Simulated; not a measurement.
# Co2O2Cl2, a composed functional: a self-consistent calculation at fixed positions

Program: an electronic-structure code (development build), plane waves with its own PAW datasets. The cell is a known structure type with other elements put in, at an estimated volume. It was generated, and needn't be a real material.

## Input

Lengths are in Å, energies in eV and positions fractional. Keys for the starting density, mixing and convergence are left out.

```yaml
crystal:
  lattice:
    - [3.539678, 0.0, 0.0]
    - [0.0, 3.5299, 0.0]
    - [0.0, 0.0, 7.499815]
  atoms:
    - { symbol: Co, position: [0.0, 0.5, 0.07], spin: -3.0 }
    - { symbol: Co, position: [0.5, 0.0, 0.93], spin: 3.0 }
    - { symbol: O, position: [0.0, 0.0, 0.94] }
    - { symbol: O, position: [0.5, 0.5, 0.06] }
    - { symbol: Cl, position: [0.0, 0.0, 0.3] }
    - { symbol: Cl, position: [0.5, 0.5, 0.7] }
kpoints:
  mp_grid: { grid: [3, 3, 1], shift: [0, 0, 0] }
magnetization:
  spin_polarized: true
scf:
  occupations: { method: fermi_dirac }
hamiltonian:
  pseudopotentials: { kind: paw }
  xc:
    exchange: pbe
    correlation: pbe
    exx: { coeff: 0.132, omega: 0.267 }
basis:
  ecutwfc: 420
```

## Result

The hybrid ran on the mesh above. Its free energy and density were then corrected to a 5×5×3 mesh, by adding the change that a PBE run showed between the two meshes.

- Free energy: -13542.4512 eV per cell, -2257.0752 eV per atom (its zero depends on the PAW datasets)
- Valence electrons: 60
- k-points at the start of the run: 4
- Spin: collinear
- Total spin moment of the cell: about 0.0 μB

Electrons near each atom are the smooth valence density's integral over a sphere (radii in Å: Co 1.39, O 0.95, Cl 1.28). The spheres may overlap, only waves up to 11 Å⁻¹ are summed, and the values aren't ionic charges. The spin moments are the program's own, from other spheres that don't overlap.

| Atom | Electrons | Spin moment, μB |
|---|---|---|
| Co 1 | 17.59 | -1.79 |
| Co 2 | 17.59 | 1.79 |
| O 3 | 5.82 | 0.10 |
| O 4 | 5.82 | -0.10 |
| Cl 5 | 6.15 | -0.04 |
| Cl 6 | 6.15 | 0.04 |

Long-wave Fourier components of the smooth valence density, as its integral over the cell times exp(-iG·r), in electrons:

| h k l | d, Å | Re | Im |
|---|---|---|---|
| 0 0 1 | 7.500 | 35.5 | 0.00 |
| 0 0 2 | 3.750 | 17.2 | 0.00 |
| 1 0 1 | 3.201 | 0.00 | -14.6 |
| 1 0 -1 | 3.201 | 0.00 | 14.6 |
| 0 1 1 | 3.194 | 0.00 | 6.98 |
| 0 1 -1 | 3.194 | 0.00 | -6.98 |
| 1 0 2 | 2.574 | 0.00 | -9.21 |
| 1 0 -2 | 2.574 | 0.00 | 9.21 |
| 0 1 2 | 2.570 | 0.00 | 26.1 |
| 0 1 -2 | 2.570 | 0.00 | -26.1 |
| 0 0 3 | 2.500 | 12.9 | 0.00 |
| 1 1 0 | 2.499 | -9.63 | 0.00 |
| 1 -1 0 | 2.499 | -9.63 | 0.00 |
| 1 1 1 | 2.371 | -14.1 | 0.00 |

This state isn't known to be the ground state.
